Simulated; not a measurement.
# Pd3Cd3Ce3, PBE: a self-consistent calculation at fixed positions

Program: an electronic-structure code (development build), plane waves with its own PAW datasets. The cell is a known structure type with other elements put in, then strained and with its atoms displaced. It was generated, and needn't be a real material.

## Input

Lengths are in Å, energies in eV and positions fractional. Keys for the starting density, mixing and convergence are left out.

```yaml
crystal:
  lattice:
    - [7.565629, 0.057238, -0.01366]
    - [-3.733245, 6.536982, -0.056174]
    - [-0.007154, -0.038099, 3.796067]
  atoms:
    - { symbol: Pd, position: [0.98203, 0.996715, 0.067985] }
    - { symbol: Cd, position: [0.731063, 0.016156, 0.509772] }
    - { symbol: Cd, position: [0.274371, 0.247659, 0.523052] }
    - { symbol: Cd, position: [0.009246, 0.739033, 0.515733] }
    - { symbol: Pd, position: [0.368944, 0.680246, 0.509806] }
    - { symbol: Pd, position: [0.671664, 0.330604, 0.504645] }
    - { symbol: Ce, position: [0.429049, 0.019655, 0.935758] }
    - { symbol: Ce, position: [0.59851, 0.601258, 0.005483] }
    - { symbol: Ce, position: [0.925177, 0.384579, 0.005701] }
kpoints:
  mp_grid: { grid: [3, 3, 5], shift: [0.5, 0.5, 0.0] }
magnetization:
  spin_polarized: false
scf:
  occupations: { method: fermi_dirac }
  lower_state_search: "off"
hamiltonian:
  pseudopotentials: { kind: paw }
  xc: pbe
basis:
  ecutwfc: 420
```

## Result

- Free energy: -65411.3936 eV per cell, -7267.9326 eV per atom (its zero depends on the PAW datasets)
- Energy extrapolated to zero smearing: -65411.1015 eV per cell
- Valence electrons: 150
- k-points at the start of the run: 23
- Spin: not polarised

Electrons near each atom are the smooth valence density's integral over a sphere (radii in Å: Pd 1.40, Cd 1.40, Ce 1.40). The spheres may overlap, only waves up to 11 Å⁻¹ are summed, and the values aren't ionic charges.

| Atom | Electrons |
|---|---|
| Pd 1 | 17.36 |
| Cd 2 | 19.15 |
| Cd 3 | 18.91 |
| Cd 4 | 18.93 |
| Pd 5 | 17.39 |
| Pd 6 | 17.78 |
| Ce 7 | 9.51 |
| Ce 8 | 9.44 |
| Ce 9 | 9.58 |

Long-wave Fourier components of the smooth valence density, as its integral over the cell times exp(-iG·r), in electrons:

| h k l | d, Å | Re | Im |
|---|---|---|---|
| 1 0 0 | 6.598 | 2.74 | 9.09 |
| 0 1 0 | 6.564 | 13.3 | -2.89 |
| 1 -1 0 | 6.512 | 5.19 | -2.98 |
| 1 1 0 | 3.813 | 18.0 | 16.4 |
| 0 0 1 | 3.796 | -42.1 | 2.36 |
| 2 -1 0 | 3.783 | 9.31 | -30.5 |
| 1 -2 0 | 3.764 | 17.1 | 18.9 |
| 0 1 -1 | 3.314 | 5.25 | 2.79 |
| 1 0 -1 | 3.308 | 8.23 | 10.3 |
| 2 0 0 | 3.299 | -0.77 | 7.59 |
| 1 -1 1 | 3.289 | 12.0 | -4.44 |
| 0 2 0 | 3.282 | -9.25 | -4.86 |
| 1 0 1 | 3.272 | 14.5 | -3.33 |
| 1 -1 -1 | 3.270 | 7.73 | 7.04 |

This state isn't known to be the ground state.
